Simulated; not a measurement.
# Mn2Ge8Hf4, r2SCAN: a self-consistent calculation at fixed positions

Program: an electronic-structure code (development build), plane waves with its own PAW datasets. The cell is a known structure type with other elements put in, at an estimated volume. It was generated, and needn't be a real material.

## Input

Lengths are in Å, energies in eV and positions fractional. Keys for the starting density, mixing and convergence are left out.

```yaml
crystal:
  lattice:
    - [3.711204, 0.0, 0.0]
    - [1.855602, -16.26491, 0.0]
    - [0.0, 0.0, -3.702316]
  atoms:
    - { symbol: Mn, position: [0.75, 0.5, 0.75] }
    - { symbol: Mn, position: [0.25, 0.5, 0.25] }
    - { symbol: Ge, position: [0.475, 0.05, 0.75] }
    - { symbol: Ge, position: [0.525, 0.95, 0.25] }
    - { symbol: Ge, position: [0.204, 0.592, 0.75] }
    - { symbol: Ge, position: [0.796, 0.408, 0.25] }
    - { symbol: Ge, position: [0.885, 0.23, 0.75] }
    - { symbol: Ge, position: [0.115, 0.77, 0.25] }
    - { symbol: Ge, position: [0.615, 0.77, 0.75] }
    - { symbol: Ge, position: [0.385, 0.23, 0.25] }
    - { symbol: Hf, position: [0.325, 0.35, 0.75] }
    - { symbol: Hf, position: [0.675, 0.65, 0.25] }
    - { symbol: Hf, position: [0.05, 0.9, 0.75] }
    - { symbol: Hf, position: [0.95, 0.1, 0.25] }
kpoints:
  mp_grid: { grid: [5, 2, 5], shift: [0.5, 0.5, 0.5] }
magnetization:
  spin_polarized: false
scf:
  occupations: { method: cold, width: 0.0118 }
  lower_state_search: "off"
hamiltonian:
  pseudopotentials: { kind: paw }
  xc: r2scan
basis:
  ecutwfc: 500
```

## Result

- Free energy: -105167.4853 eV per cell, -7511.9632 eV per atom (its zero depends on the PAW datasets)
- Energy extrapolated to zero smearing: -105167.4852 eV per cell
- Valence electrons: 246
- k-points at the start of the run: 15
- Spin: not polarised

Electrons near each atom are the smooth valence density's integral over a sphere (radii in Å: Mn 1.40, Ge 1.40, Hf 1.40). The spheres may overlap, only waves up to 11 Å⁻¹ are summed, and the values aren't ionic charges.

| Atom | Electrons |
|---|---|
| Mn 1 | 14.93 |
| Mn 2 | 14.93 |
| Ge 3 | 13.33 |
| Ge 4 | 13.33 |
| Ge 5 | 13.61 |
| Ge 6 | 13.61 |
| Ge 7 | 13.33 |
| Ge 8 | 13.33 |
| Ge 9 | 13.33 |
| Ge 10 | 13.33 |
| Hf 11 | 24.11 |
| Hf 12 | 24.11 |
| Hf 13 | 24.08 |
| Hf 14 | 24.08 |

Long-wave Fourier components of the smooth valence density, as its integral over the cell times exp(-iG·r), in electrons:

| h k l | d, Å | Re | Im |
|---|---|---|---|
| 0 1 0 | 16.265 | -8.26 | 0.00 |
| 0 2 0 | 8.133 | 9.25 | 0.00 |
| 0 3 0 | 5.422 | 2.68 | 0.00 |
| 0 4 0 | 4.066 | -11.0 | 0.00 |
| 1 0 0 | 3.687 | 4.36 | 0.00 |
| 1 1 0 | 3.687 | 4.36 | 0.00 |
| 0 1 1 | 3.610 | 3.54 | 0.00 |
| 0 1 -1 | 3.610 | -3.54 | 0.00 |
| 1 2 0 | 3.511 | 25.4 | 0.00 |
| 1 -1 0 | 3.511 | 25.4 | 0.00 |
| 0 2 1 | 3.370 | -39.9 | 0.00 |
| 0 2 -1 | 3.370 | 39.9 | 0.00 |
| 0 5 0 | 3.253 | -15.2 | 0.00 |
| 1 3 0 | 3.224 | -19.9 | 0.00 |

This state isn't known to be the ground state.
